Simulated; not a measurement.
# BaFeO3, r2SCAN with spin-orbit coupling: a self-consistent calculation at fixed positions

Program: an electronic-structure code (development build), plane waves with its own PAW datasets. The cell is a known structure type with other elements put in, at an estimated volume. It was generated, and needn't be a real material.

## Input

Lengths are in Å, energies in eV and positions fractional. Keys for the starting density, mixing and convergence are left out.

```yaml
crystal:
  lattice:
    - [4.008069, 0.0, 0.0]
    - [0.010982, 4.008049, 0.0]
    - [0.010982, 0.010952, 4.008039]
  atoms:
    - { symbol: Ba, position: [0.0, 0.0, 0.0] }
    - { symbol: Fe, position: [0.4853, 0.4853, 0.4853], spin: 4, spin_axis: [0.00274, 0.00273, 0.99999] }
    - { symbol: O, position: [0.5088, 0.5088, 0.0185] }
    - { symbol: O, position: [0.0185, 0.5088, 0.5088] }
    - { symbol: O, position: [0.5088, 0.0185, 0.5088] }
kpoints:
  mp_grid: { grid: [5, 5, 5], shift: [0.5, 0.5, 0.5] }
magnetization:
  noncollinear: true
  spin_orbit: true
scf:
  occupations: { method: fermi_dirac }
hamiltonian:
  pseudopotentials: { kind: paw_fr }
  xc: r2scan
basis:
  ecutwfc: 500
```

## Result

- Free energy: -12144.4946 eV per cell, -2428.8989 eV per atom (its zero depends on the PAW datasets)
- Energy extrapolated to zero smearing: -12144.4841 eV per cell
- Valence electrons: 44
- k-points at the start of the run: 125
- Spin: spinor wavefunctions
- Total spin moment of the cell: about (0.0, 0.0, 4.0) μB

Electrons near each atom are the smooth valence density's integral over a sphere (radii in Å: Ba 1.40, Fe 1.40, O 0.95). The spheres may overlap, only waves up to 11 Å⁻¹ are summed, and the values aren't ionic charges. The spin moments are the program's own, under a smooth weight round each atom that overlaps its neighbours', so an atom can show some of a neighbour's spin and they needn't add up to the total.

| Atom | Electrons | Spin moment (x, y, z), μB |
|---|---|---|
| Ba 1 | 7.40 | 0.00, 0.00, 0.01 |
| Fe 2 | 16.10 | 0.01, 0.01, 3.33 |
| O 3 | 5.66 | 0.00, 0.00, 0.40 |
| O 4 | 5.66 | 0.00, 0.00, 0.40 |
| O 5 | 5.66 | 0.00, 0.00, 0.40 |

Long-wave Fourier components of the smooth valence density, as the integral over the cell of the density times exp(-iG·r), in electrons:

| h k l | d, Å | Re | Im |
|---|---|---|---|
| 0 0 1 | 4.008 | -12.6 | -1.22 |
| 1 0 0 | 4.008 | -12.6 | -1.22 |
| 0 1 0 | 4.008 | -12.6 | -1.22 |
| 1 0 1 | 2.838 | 9.42 | 3.04 |
| 0 1 1 | 2.838 | 9.42 | 3.04 |
| 1 1 0 | 2.838 | 9.42 | 3.04 |
| 1 0 -1 | 2.830 | 9.48 | 0.00 |
| 1 -1 0 | 2.830 | 9.48 | 0.00 |
| 0 1 -1 | 2.830 | 9.48 | 0.00 |
| 1 1 1 | 2.320 | 3.33 | -5.10 |
| 1 -1 -1 | 2.312 | 3.22 | 1.71 |
| 1 1 -1 | 2.312 | 3.22 | -1.71 |
| 1 -1 1 | 2.312 | 3.22 | -1.71 |
| 0 0 2 | 2.004 | 18.1 | 0.16 |

This state isn't known to be the ground state.
